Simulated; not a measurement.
# H11Ca4Ni4, r2SCAN: a self-consistent calculation at fixed positions

Program: an electronic-structure code (development build), plane waves with its own PAW datasets. The cell is a crystal's, with a point defect. It was generated, and needn't be a real material.

## Input

Lengths are in Å, energies in eV and positions fractional. Keys for the starting density, mixing and convergence are left out.

```yaml
crystal:
  lattice:
    - [6.969076, 3.67732, -0.122445]
    - [-0.012679, 7.379998, 0.049226]
    - [-0.073529, 0.024613, 3.551075]
  atoms:
    - { symbol: H, position: [0.240436, 0.37141, 0.04061] }
    - { symbol: H, position: [0.238017, 0.883564, 0.014519] }
    - { symbol: H, position: [0.766443, 0.125069, 0.94065] }
    - { symbol: H, position: [0.757728, 0.624846, 0.045691] }
    - { symbol: H, position: [0.012385, 0.236986, 0.997801] }
    - { symbol: H, position: [0.500419, 0.994541, 0.961007] }
    - { symbol: H, position: [0.516228, 0.491707, 0.989045] }
    - { symbol: H, position: [0.973808, 0.019, 0.512438] }
    - { symbol: H, position: [0.972829, 0.517043, 0.486997] }
    - { symbol: H, position: [0.50273, 0.245621, 0.518272] }
    - { symbol: H, position: [0.493662, 0.726692, 0.542581] }
    - { symbol: Ca, position: [0.237241, 0.118116, 0.499683] }
    - { symbol: Ca, position: [0.239823, 0.649321, 0.493899] }
    - { symbol: Ca, position: [0.74871, 0.365675, 0.510854] }
    - { symbol: Ca, position: [0.745052, 0.875219, 0.544679] }
    - { symbol: Ni, position: [0.994539, 0.007685, 0.980958] }
    - { symbol: Ni, position: [0.01359, 0.486261, 0.019746] }
    - { symbol: Ni, position: [0.517714, 0.235388, 0.979298] }
    - { symbol: Ni, position: [0.53638, 0.708847, 0.98124] }
kpoints:
  mp_grid: { grid: [3, 3, 5], shift: [0.0, 0.0, 0.0] }
magnetization:
  spin_polarized: false
scf:
  occupations: { method: fermi_dirac }
  lower_state_search: "off"
hamiltonian:
  pseudopotentials: { kind: paw }
  xc: r2scan
basis:
  ecutwfc: 500
```

## Result

- Free energy: -30851.5304 eV per cell, -1623.7648 eV per atom (its zero depends on the PAW datasets)
- Energy extrapolated to zero smearing: -30851.4730 eV per cell
- Valence electrons: 123
- k-points at the start of the run: 23
- Spin: not polarised

Electrons near each atom are the smooth valence density's integral over a sphere (radii in Å: H 0.66, Ca 1.40, Ni 1.38). The spheres may overlap, only waves up to 11 Å⁻¹ are summed, and the values aren't ionic charges.

| Atom | Electrons |
|---|---|
| H 1 | 0.68 |
| H 2 | 0.67 |
| H 3 | 0.72 |
| H 4 | 0.72 |
| H 5 | 0.69 |
| H 6 | 0.65 |
| H 7 | 0.69 |
| H 8 | 0.69 |
| H 9 | 0.67 |
| H 10 | 0.68 |
| H 11 | 0.70 |
| Ca 12 | 8.47 |
| Ca 13 | 8.47 |
| Ca 14 | 8.54 |
| Ca 15 | 8.49 |
| Ni 16 | 18.02 |
| Ni 17 | 17.85 |
| Ni 18 | 17.79 |
| Ni 19 | 18.00 |

Long-wave Fourier components of the smooth valence density, as its integral over the cell times exp(-iG·r), in electrons:

| h k l | d, Å | Re | Im |
|---|---|---|---|
| 1 0 0 | 6.971 | 0.75 | 5.26 |
| 0 1 0 | 6.531 | -1.12 | -2.97 |
| 1 1 0 | 6.514 | 2.51 | -2.32 |
| 1 -1 0 | 3.938 | 3.35 | 2.49 |
| 2 1 0 | 3.927 | -0.17 | -0.24 |
| 1 2 0 | 3.690 | 36.8 | 5.22 |
| 0 0 1 | 3.549 | 35.4 | 5.96 |
| 2 0 0 | 3.485 | 33.5 | -13.3 |
| 0 2 0 | 3.265 | 0.55 | -8.89 |
| 2 2 0 | 3.257 | 1.85 | -1.14 |
| 1 0 -1 | 3.217 | 2.76 | 8.07 |
| 0 1 1 | 3.160 | -3.39 | 1.56 |
| 1 1 -1 | 3.126 | 0.38 | -3.15 |
| 1 0 1 | 3.110 | -3.99 | -0.21 |

This state isn't known to be the ground state.
